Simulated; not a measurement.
# Ti2Ge2Rb2, PBE with spin-orbit coupling: a self-consistent calculation at fixed positions

Program: an electronic-structure code (development build), plane waves with its own PAW datasets. The cell is a known structure type with other elements put in, then strained and with its atoms displaced. It was generated, and needn't be a real material.

## Input

Lengths are in Å, energies in eV and positions fractional. Keys for the starting density, mixing and convergence are left out.

```yaml
crystal:
  lattice:
    - [4.430057, -0.008602, 0.003079]
    - [-0.008602, 4.388549, 0.000391]
    - [0.005846, 0.000743, 8.379324]
  atoms:
    - { symbol: Ti, position: [0.741236, 0.230031, 0.030889], spin: 1, spin_axis: [0.16621, -0.98342, 0.07247] }
    - { symbol: Ti, position: [0.233357, 0.732648, 0.00167], spin: 1, spin_axis: [0.16621, -0.98342, 0.07247] }
    - { symbol: Ge, position: [0.265298, 0.244095, 0.223879] }
    - { symbol: Ge, position: [0.736687, 0.750262, 0.749114] }
    - { symbol: Rb, position: [0.259702, 0.241731, 0.647086] }
    - { symbol: Rb, position: [0.791715, 0.736817, 0.338472] }
kpoints:
  mp_grid: { grid: [4, 4, 2], shift: [0.5, 0.5, 0.0] }
magnetization:
  noncollinear: true
  spin_orbit: true
scf:
  occupations: { method: gaussian, width: 0.0329 }
hamiltonian:
  pseudopotentials: { kind: paw_fr }
  xc: pbe
basis:
  ecutwfc: 420
```

## Result

- Free energy: -20123.5799 eV per cell, -3353.9300 eV per atom (its zero depends on the PAW datasets)
- Energy extrapolated to zero smearing: -20123.5787 eV per cell
- Valence electrons: 70
- k-points at the start of the run: 32
- Spin: spinor wavefunctions
- Total spin moment of the cell: about (0.1, -1.2, 2.2) μB

Electrons near each atom are the smooth valence density's integral over a sphere (radii in Å: Ti 1.40, Ge 1.40, Rb 1.40). The spheres may overlap, only waves up to 11 Å⁻¹ are summed, and the values aren't ionic charges. The spin moments are the program's own, under a smooth weight round each atom that overlaps its neighbours', so an atom can show some of a neighbour's spin and they needn't add up to the total.

| Atom | Electrons | Spin moment (x, y, z), μB |
|---|---|---|
| Ti 1 | 10.61 | 0.02, -0.46, 0.82 |
| Ti 2 | 10.54 | 0.01, -0.43, 0.78 |
| Ge 3 | 13.00 | 0.00, 0.03, -0.05 |
| Ge 4 | 12.76 | 0.00, 0.03, -0.05 |
| Rb 5 | 7.55 | 0.00, 0.00, 0.00 |
| Rb 6 | 7.56 | 0.00, -0.01, 0.01 |

Long-wave Fourier components of the smooth valence density, as its integral over the cell times exp(-iG·r), in electrons:

| h k l | d, Å | Re | Im |
|---|---|---|---|
| 0 0 1 | 8.379 | 15.2 | -2.47 |
| 1 0 0 | 4.430 | -0.45 | -0.16 |
| 0 1 0 | 4.388 | 0.42 | 0.00 |
| 0 0 2 | 4.190 | -9.25 | -7.81 |
| 1 0 1 | 3.919 | -11.8 | -2.74 |
| 1 0 -1 | 3.914 | 11.2 | -0.23 |
| 0 1 1 | 3.888 | -14.4 | -1.26 |
| 0 1 -1 | 3.887 | 14.9 | -1.31 |
| 1 -1 0 | 3.124 | 13.3 | -1.88 |
| 1 1 0 | 3.112 | -13.9 | 3.49 |
| 1 0 2 | 3.046 | -6.59 | 0.08 |
| 1 0 -2 | 3.042 | 9.93 | -3.34 |
| 0 1 2 | 3.031 | -13.7 | -1.57 |
| 0 1 -2 | 3.030 | 13.3 | 0.32 |

This state isn't known to be the ground state.
